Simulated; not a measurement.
# CoO3Ca2, PBE: a self-consistent calculation at fixed positions

Program: an electronic-structure code (development build), plane waves with its own PAW datasets. The cell is strained, with displaced atoms. It was generated, and needn't be a real material.

## Input

Lengths are in Å, energies in eV and positions fractional. Keys for the starting density, mixing and convergence are left out.

```yaml
crystal:
  lattice:
    - [2.437171, 2.222257, 0.04023]
    - [2.474559, -2.261906, -0.071146]
    - [1.628743, -0.27488, -10.83073]
  atoms:
    - { symbol: Co, position: [0.733641, 0.664169, 0.507746] }
    - { symbol: O, position: [0.192375, 0.154872, 0.504124] }
    - { symbol: O, position: [0.849982, 0.806533, 0.323817] }
    - { symbol: Ca, position: [0.348288, 0.347569, 0.282684] }
    - { symbol: Ca, position: [0.18738, 0.163566, 0.711398] }
    - { symbol: O, position: [0.723004, 0.690515, 0.662811] }
kpoints:
  mp_grid: { grid: [6, 5, 2], shift: [0.0, 0.5, 0.0] }
magnetization:
  spin_polarized: false
scf:
  occupations: { method: fermi_dirac }
  lower_state_search: "off"
hamiltonian:
  pseudopotentials: { kind: paw }
  xc: pbe
basis:
  ecutwfc: 420
```

## Result

- Free energy: -10464.6616 eV per cell, -1744.1103 eV per atom (its zero depends on the PAW datasets)
- Energy extrapolated to zero smearing: -10464.5650 eV per cell
- Valence electrons: 55
- k-points at the start of the run: 32
- Spin: not polarised

Electrons near each atom are the smooth valence density's integral over a sphere (radii in Å: Co 1.39, O 0.95, Ca 1.40). The spheres may overlap, only waves up to 11 Å⁻¹ are summed, and the values aren't ionic charges.

| Atom | Electrons |
|---|---|
| Co 1 | 17.02 |
| O 2 | 5.51 |
| O 3 | 5.65 |
| Ca 4 | 8.60 |
| Ca 5 | 8.65 |
| O 6 | 5.76 |

Long-wave Fourier components of the smooth valence density, as its integral over the cell times exp(-iG·r), in electrons:

| h k l | d, Å | Re | Im |
|---|---|---|---|
| 0 0 1 | 10.810 | -32.4 | 0.61 |
| 0 0 2 | 5.405 | 0.43 | -2.74 |
| 0 0 3 | 3.603 | 0.01 | 4.14 |
| 0 1 0 | 3.306 | -4.48 | 6.11 |
| 0 1 1 | 3.294 | 4.14 | -6.14 |
| 1 0 0 | 3.277 | 1.19 | 6.64 |
| 1 0 1 | 3.198 | -1.46 | -7.83 |
| 1 0 -1 | 3.078 | -0.53 | -12.3 |
| 0 1 -1 | 3.043 | 4.04 | -11.9 |
| 0 1 2 | 3.016 | -2.86 | 11.5 |
| 1 0 2 | 2.892 | 1.54 | 12.9 |
| 1 0 -2 | 2.721 | -1.29 | 11.5 |
| 0 0 4 | 2.703 | 18.8 | -2.84 |
| 0 1 -2 | 2.658 | -4.27 | 9.59 |

This state isn't known to be the ground state.
